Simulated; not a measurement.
# N2Nd2Bi, PBE: a self-consistent calculation at fixed positions

Program: an electronic-structure code (development build), plane waves with its own PAW datasets. The cell is a known structure type with other elements put in, then strained and with its atoms displaced. It was generated, and needn't be a real material.

## Input

Lengths are in Å, energies in eV and positions fractional. Keys for the starting density, mixing and convergence are left out.

```yaml
crystal:
  lattice:
    - [-0.01725, 4.13833, -0.012413]
    - [4.124992, -0.01725, -0.032966]
    - [2.10651, 2.080361, -6.592194]
  atoms:
    - { symbol: "N", position: [0.326143, 0.711537, 0.465433] }
    - { symbol: "N", position: [0.801974, 0.220789, 0.513594] }
    - { symbol: Nd, position: [0.365484, 0.306544, 0.311699] }
    - { symbol: Nd, position: [0.619286, 0.677376, 0.711677] }
    - { symbol: Bi, position: [0.991018, 0.029377, 0.994283] }
kpoints:
  mp_grid: { grid: [5, 5, 3], shift: [0.0, 0.5, 0.5] }
magnetization:
  spin_polarized: false
scf:
  occupations: { method: fermi_dirac }
  lower_state_search: "off"
hamiltonian:
  pseudopotentials: { kind: paw }
  xc: pbe
basis:
  ecutwfc: 420
```

## Result

- Free energy: -27827.6423 eV per cell, -5565.5285 eV per atom (its zero depends on the PAW datasets)
- Energy extrapolated to zero smearing: -27827.2187 eV per cell
- Valence electrons: 53
- k-points at the start of the run: 38
- Spin: not polarised

Electrons near each atom are the smooth valence density's integral over a sphere (radii in Å: N 1.02, Nd 1.40, Bi 1.40). The spheres may overlap, only waves up to 11 Å⁻¹ are summed, and the values aren't ionic charges.

| Atom | Electrons |
|---|---|
| N 1 | 4.67 |
| N 2 | 4.66 |
| Nd 3 | 11.63 |
| Nd 4 | 11.55 |
| Bi 5 | 12.87 |

Long-wave Fourier components of the smooth valence density, as its integral over the cell times exp(-iG·r), in electrons:

| h k l | d, Å | Re | Im |
|---|---|---|---|
| 0 0 1 | 6.569 | -3.60 | 0.36 |
| 1 0 1 | 3.954 | 1.48 | 1.34 |
| 0 1 1 | 3.953 | -1.56 | -0.80 |
| 1 0 0 | 3.940 | -2.54 | 0.24 |
| 0 1 0 | 3.917 | 2.97 | -2.26 |
| 0 0 2 | 3.284 | 4.04 | 3.31 |
| 0 1 2 | 3.027 | 17.0 | -2.78 |
| 1 0 2 | 3.017 | 22.3 | -0.66 |
| 1 0 -1 | 2.999 | 20.9 | 0.89 |
| 0 1 -1 | 2.979 | 19.5 | -0.26 |
| 1 -1 0 | 2.934 | 13.8 | 5.73 |
| 1 1 1 | 2.909 | 13.4 | 0.43 |
| 1 -1 -1 | 2.686 | 12.0 | -2.43 |
| 1 1 2 | 2.675 | 10.2 | -0.60 |

This state isn't known to be the ground state.
